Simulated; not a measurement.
# Co2C2O6, a composed functional +U: a self-consistent calculation at fixed positions

Program: an electronic-structure code (development build), plane waves with its own PAW datasets. The cell is a known structure type with other elements put in, at an estimated volume. It was generated, and needn't be a real material.

## Input

Lengths are in Å, energies in eV and positions fractional. Keys for the starting density, mixing and convergence are left out.

```yaml
crystal:
  lattice:
    - [4.66997, 0.0, 0.0]
    - [-2.334985, 4.044315, 0.0]
    - [0.0, -2.696206, 5.024404]
  atoms:
    - { symbol: Co, position: [0.0, 0.0, 0.0], spin: 3.0 }
    - { symbol: Co, position: [0.5, 0.0, 0.5], spin: -3.0 }
    - { symbol: C, position: [0.25, 0.5, 0.75] }
    - { symbol: C, position: [0.75, 0.5, 0.25] }
    - { symbol: O, position: [0.5181, 0.5, 0.75] }
    - { symbol: O, position: [0.25, 0.7681, 0.75] }
    - { symbol: O, position: [0.9819, 0.2319, 0.75] }
    - { symbol: O, position: [0.4819, 0.5, 0.25] }
    - { symbol: O, position: [0.75, 0.2319, 0.25] }
    - { symbol: O, position: [0.0181, 0.7681, 0.25] }
kpoints:
  mp_grid: { grid: [5, 5, 4], shift: [0.0, 0.0, 0.5] }
magnetization:
  spin_polarized: true
scf:
  occupations: { method: fermi_dirac }
hamiltonian:
  pseudopotentials: { kind: paw }
  xc:
    exchange: { pbe: { weight: 1.0, kappa: 1.175, mu: 0.1625 } }
    correlation: pbesol
  hubbard:
    projectors: atomic
    sites:
      - { species: Co, l: d, u_eff: 4.77 }
      - { species: O, l: p, u_eff: 6.55 }
basis:
  ecutwfc: 420
```

## Result

- Free energy: -14095.1544 eV per cell, -1409.5154 eV per atom (its zero depends on the PAW datasets)
- Energy extrapolated to zero smearing: -14095.1544 eV per cell
- Valence electrons: 78
- k-points at the start of the run: 50
- Spin: collinear
- Total spin moment of the cell: about 0.0 μB

Electrons near each atom are the smooth valence density's integral over a sphere (radii in Å: Co 1.39, C 1.06, O 0.95). The spheres may overlap, only waves up to 11 Å⁻¹ are summed, and the values aren't ionic charges. The spin moments are the program's own, from other spheres that don't overlap.

| Atom | Electrons | Spin moment, μB |
|---|---|---|
| Co 1 | 16.11 | 2.70 |
| Co 2 | 16.11 | -2.70 |
| C 3 | 6.29 | 0.00 |
| C 4 | 6.29 | 0.00 |
| O 5 | 6.10 | 0.00 |
| O 6 | 6.10 | 0.00 |
| O 7 | 6.10 | 0.00 |
| O 8 | 6.10 | 0.00 |
| O 9 | 6.10 | 0.00 |
| O 10 | 6.10 | 0.00 |

Long-wave Fourier components of the smooth valence density, as its integral over the cell times exp(-iG·r), in electrons:

| h k l | d, Å | Re | Im |
|---|---|---|---|
| 0 1 0 | 3.564 | 14.5 | 0.00 |
| 1 0 -1 | 3.564 | 14.5 | 0.00 |
| 1 -1 1 | 3.564 | 14.5 | 0.00 |
| 0 1 -2 | 2.757 | 33.7 | 0.00 |
| 1 0 1 | 2.757 | 33.7 | 0.00 |
| 1 -1 -1 | 2.757 | 33.7 | 0.00 |
| 0 0 2 | 2.512 | -4.42 | 0.00 |
| 2 -1 0 | 2.335 | 15.2 | 0.00 |
| 1 1 -1 | 2.335 | 15.2 | 0.00 |
| 1 -2 1 | 2.335 | 15.2 | 0.00 |
| 1 1 0 | 2.118 | 14.6 | 0.00 |
| 1 1 -2 | 2.118 | -14.6 | 0.00 |
| 1 -2 0 | 2.118 | -14.6 | 0.00 |
| 1 -2 2 | 2.118 | 14.6 | 0.00 |

This state isn't known to be the ground state.
